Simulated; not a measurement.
# Cs2SnBr6, r2SCAN: a self-consistent calculation at fixed positions

Program: an electronic-structure code (development build), plane waves with its own PAW datasets. The cell is a known structure type with other elements put in, then strained and with its atoms displaced. It was generated, and needn't be a real material.

## Input

Lengths are in Å, energies in eV and positions fractional. Keys for the starting density, mixing and convergence are left out.

```yaml
crystal:
  lattice:
    - [0.100716, 5.272844, 5.407255]
    - [5.586698, -0.090988, 5.598959]
    - [5.381599, 5.25945, 0.114111]
  atoms:
    - { symbol: Cs, position: [0.242232, 0.238037, 0.262621] }
    - { symbol: Cs, position: [0.747953, 0.756373, 0.740735] }
    - { symbol: Sn, position: [0.003407, 0.001972, 0.986943] }
    - { symbol: Br, position: [0.766837, 0.233315, 0.224248] }
    - { symbol: Br, position: [0.240313, 0.745547, 0.257282] }
    - { symbol: Br, position: [0.229713, 0.77471, 0.768621] }
    - { symbol: Br, position: [0.758723, 0.230745, 0.768685] }
    - { symbol: Br, position: [0.243542, 0.240556, 0.760327] }
    - { symbol: Br, position: [0.750694, 0.778218, 0.238021] }
kpoints:
  mp_grid: { grid: [3, 3, 3], shift: [0.0, 0.5, 0.5] }
magnetization:
  spin_polarized: false
scf:
  occupations: { method: fermi_dirac }
  lower_state_search: "off"
hamiltonian:
  pseudopotentials: { kind: paw }
  xc: r2scan
basis:
  ecutwfc: 500
```

## Result

- Free energy: -34180.1907 eV per cell, -3797.7990 eV per atom (its zero depends on the PAW datasets)
- Energy extrapolated to zero smearing: -34180.1907 eV per cell
- Valence electrons: 74
- k-points at the start of the run: 14
- Spin: not polarised

Electrons near each atom are the smooth valence density's integral over a sphere (radii in Å: Cs 1.40, Sn 1.40, Br 1.40). The spheres may overlap, only waves up to 11 Å⁻¹ are summed, and the values aren't ionic charges.

| Atom | Electrons |
|---|---|
| Cs 1 | 6.68 |
| Cs 2 | 6.68 |
| Sn 3 | 12.31 |
| Br 4 | 6.14 |
| Br 5 | 6.10 |
| Br 6 | 6.19 |
| Br 7 | 6.18 |
| Br 8 | 6.12 |
| Br 9 | 6.14 |

Long-wave Fourier components of the smooth valence density, as the integral over the cell of the density times exp(-iG·r), in electrons:

| h k l | d, Å | Re | Im |
|---|---|---|---|
| 0 1 0 | 6.416 | 16.2 | -0.20 |
| 1 1 1 | 6.272 | 14.9 | 0.47 |
| 1 0 0 | 6.124 | 14.3 | -0.20 |
| 0 0 1 | 6.104 | 13.6 | 0.87 |
| 1 1 0 | 5.439 | 9.87 | 0.14 |
| 0 1 1 | 5.427 | 10.2 | 0.08 |
| 1 0 1 | 5.311 | 9.75 | 1.88 |
| 1 2 1 | 3.954 | 10.8 | 2.39 |
| 1 -1 0 | 3.832 | 10.3 | 0.96 |
| 0 1 -1 | 3.826 | 10.2 | -1.81 |
| 2 1 1 | 3.774 | 9.96 | 1.16 |
| 1 1 2 | 3.760 | 10.2 | 1.69 |
| 1 0 -1 | 3.739 | 10.1 | 0.03 |
| 1 2 0 | 3.342 | 7.21 | -0.27 |

This state isn't known to be the ground state.
